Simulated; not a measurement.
# Ti2F12Zr2P, PBE: a self-consistent calculation at fixed positions

Program: an electronic-structure code (development build), plane waves with its own PAW datasets. The cell is a crystal's, with a point defect. It was generated, and needn't be a real material.

## Input

Lengths are in Å, energies in eV and positions fractional. Keys for the starting density, mixing and convergence are left out.

```yaml
crystal:
  lattice:
    - [-4.321655, 0.01274, 4.32352]
    - [4.295012, -0.025875, 4.296876]
    - [-0.038615, 8.578413, -0.013135]
  atoms:
    - { symbol: Ti, position: [0.002983, 0.0211, 0.493878] }
    - { symbol: Ti, position: [0.502117, 0.533798, 0.001377] }
    - { symbol: F, position: [0.249105, 0.233103, 0.987236] }
    - { symbol: F, position: [0.740655, 0.716889, 0.512429] }
    - { symbol: F, position: [0.267152, 0.2591, 0.493524] }
    - { symbol: F, position: [0.737032, 0.731136, 0.998644] }
    - { symbol: F, position: [0.275267, 0.724895, 0.499958] }
    - { symbol: F, position: [0.7636, 0.24033, 0.998749] }
    - { symbol: F, position: [0.263101, 0.749157, 0.996977] }
    - { symbol: F, position: [0.75139, 0.275051, 0.526684] }
    - { symbol: F, position: [0.985896, 0.004171, 0.244491] }
    - { symbol: F, position: [0.491578, 0.48761, 0.747894] }
    - { symbol: F, position: [0.015856, 0.993336, 0.748061] }
    - { symbol: F, position: [0.497389, 0.467062, 0.269913] }
    - { symbol: Zr, position: [0.977493, 0.999778, 0.988992] }
    - { symbol: Zr, position: [0.508865, 0.507806, 0.488724] }
    - { symbol: P, position: [0.963167, 0.478042, 0.249415] }
kpoints:
  mp_grid: { grid: [3, 3, 2], shift: [0.5, 0.0, 0.0] }
magnetization:
  spin_polarized: false
scf:
  occupations: { method: fermi_dirac }
  lower_state_search: "off"
hamiltonian:
  pseudopotentials: { kind: paw }
  xc: pbe
basis:
  ecutwfc: 420
```

## Result

- Free energy: -23836.4301 eV per cell, -1402.1429 eV per atom (its zero depends on the PAW datasets)
- Energy extrapolated to zero smearing: -23836.0833 eV per cell
- Valence electrons: 137
- k-points at the start of the run: 10
- Spin: not polarised

Electrons near each atom are the smooth valence density's integral over a sphere (radii in Å: Ti 1.40, F 0.96, Zr 1.40, P 1.39). The spheres may overlap, only waves up to 11 Å⁻¹ are summed, and the values aren't ionic charges.

| Atom | Electrons |
|---|---|
| Ti 1 | 10.46 |
| Ti 2 | 10.89 |
| F 3 | 6.66 |
| F 4 | 6.75 |
| F 5 | 6.71 |
| F 6 | 6.74 |
| F 7 | 6.74 |
| F 8 | 6.72 |
| F 9 | 6.70 |
| F 10 | 6.72 |
| F 11 | 6.68 |
| F 12 | 6.69 |
| F 13 | 6.70 |
| F 14 | 6.76 |
| Zr 15 | 9.96 |
| Zr 16 | 10.59 |
| P 17 | 3.92 |

Long-wave Fourier components of the smooth valence density, as its integral over the cell times exp(-iG·r), in electrons:

| h k l | d, Å | Re | Im |
|---|---|---|---|
| 0 0 1 | 8.578 | -0.72 | -2.75 |
| 1 0 0 | 6.113 | 1.17 | 2.10 |
| 0 1 0 | 6.075 | -7.31 | -1.35 |
| 1 0 1 | 4.988 | 1.70 | -1.74 |
| 0 1 -1 | 4.978 | 4.61 | -0.88 |
| 1 0 -1 | 4.968 | -0.12 | 3.65 |
| 0 1 1 | 4.938 | 2.55 | 6.99 |
| 1 1 0 | 4.310 | 55.3 | -6.21 |
| 1 -1 0 | 4.308 | 55.2 | 2.38 |
| 0 0 2 | 4.289 | 54.7 | 2.40 |
| 1 -1 1 | 3.864 | -0.70 | 4.75 |
| 1 1 -1 | 3.856 | -1.44 | -2.60 |
| 1 1 1 | 3.846 | -0.35 | 2.78 |
| 1 -1 -1 | 3.836 | -1.70 | 0.74 |

This state isn't known to be the ground state.
